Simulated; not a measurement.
# GdSb, a composed functional: a self-consistent calculation at fixed positions

Program: an electronic-structure code (development build), plane waves with its own PAW datasets. The cell is a known structure type with other elements put in, then strained and with its atoms displaced. It was generated, and needn't be a real material.

## Input

Lengths are in Å, energies in eV and positions fractional. Keys for the starting density, mixing and convergence are left out.

```yaml
crystal:
  lattice:
    - [-0.111671, 3.028443, 3.038967]
    - [3.05838, -0.140203, 3.067498]
    - [3.00201, 3.000605, -0.083833]
  atoms:
    - { symbol: Gd, position: [0.113342, 0.967582, 0.883981] }
    - { symbol: Sb, position: [0.531649, 0.431589, 0.540654] }
kpoints:
  mp_grid: { grid: [5, 5, 5], shift: [0.0, 0.5, 0.0] }
magnetization:
  spin_polarized: false
scf:
  occupations: { method: methfessel_paxton, width: 0.2018 }
  lower_state_search: "off"
hamiltonian:
  pseudopotentials: { kind: paw }
  xc:
    exchange: { pbe: { weight: 1.0, kappa: 0.706, mu: 0.1011 } }
    correlation: lyp
basis:
  ecutwfc: 420
```

## Result

- Free energy: -15545.3675 eV per cell, -7772.6838 eV per atom (its zero depends on the PAW datasets)
- Energy extrapolated to zero smearing: -15545.3000 eV per cell
- Valence electrons: 33
- k-points at the start of the run: 63
- Spin: not polarised

Electrons near each atom are the smooth valence density's integral over a sphere (radii in Å: Gd 1.40, Sb 1.40). The spheres may overlap, only waves up to 11 Å⁻¹ are summed, and the values aren't ionic charges.

| Atom | Electrons |
|---|---|
| Gd 1 | 15.95 |
| Sb 2 | 13.39 |

Long-wave Fourier components of the smooth valence density, as the integral over the cell of the density times exp(-iG·r), in electrons:

| h k l | d, Å | Re | Im |
|---|---|---|---|
| 0 1 0 | 3.652 | 2.51 | -1.86 |
| 1 0 0 | 3.607 | -0.95 | -5.89 |
| 0 0 1 | 3.564 | -0.96 | 10.6 |
| 1 1 1 | 3.437 | 1.47 | 2.81 |
| 1 1 0 | 3.093 | 18.3 | -3.12 |
| 0 1 1 | 3.082 | 15.4 | 10.2 |
| 1 0 1 | 3.080 | 18.9 | -3.84 |
| 1 -1 0 | 2.241 | 10.1 | -10.0 |
| 0 1 -1 | 2.224 | 11.7 | 0.29 |
| 1 0 -1 | 2.205 | 7.47 | -7.17 |
| 1 2 1 | 2.162 | 12.6 | 5.55 |
| 2 1 1 | 2.143 | 12.6 | -4.85 |
| 1 1 2 | 2.121 | 10.2 | 4.16 |
| 1 -1 1 | 1.903 | 2.58 | 3.05 |

This state isn't known to be the ground state. Spin polarisation was switched off, and a magnetic state may lie much lower.
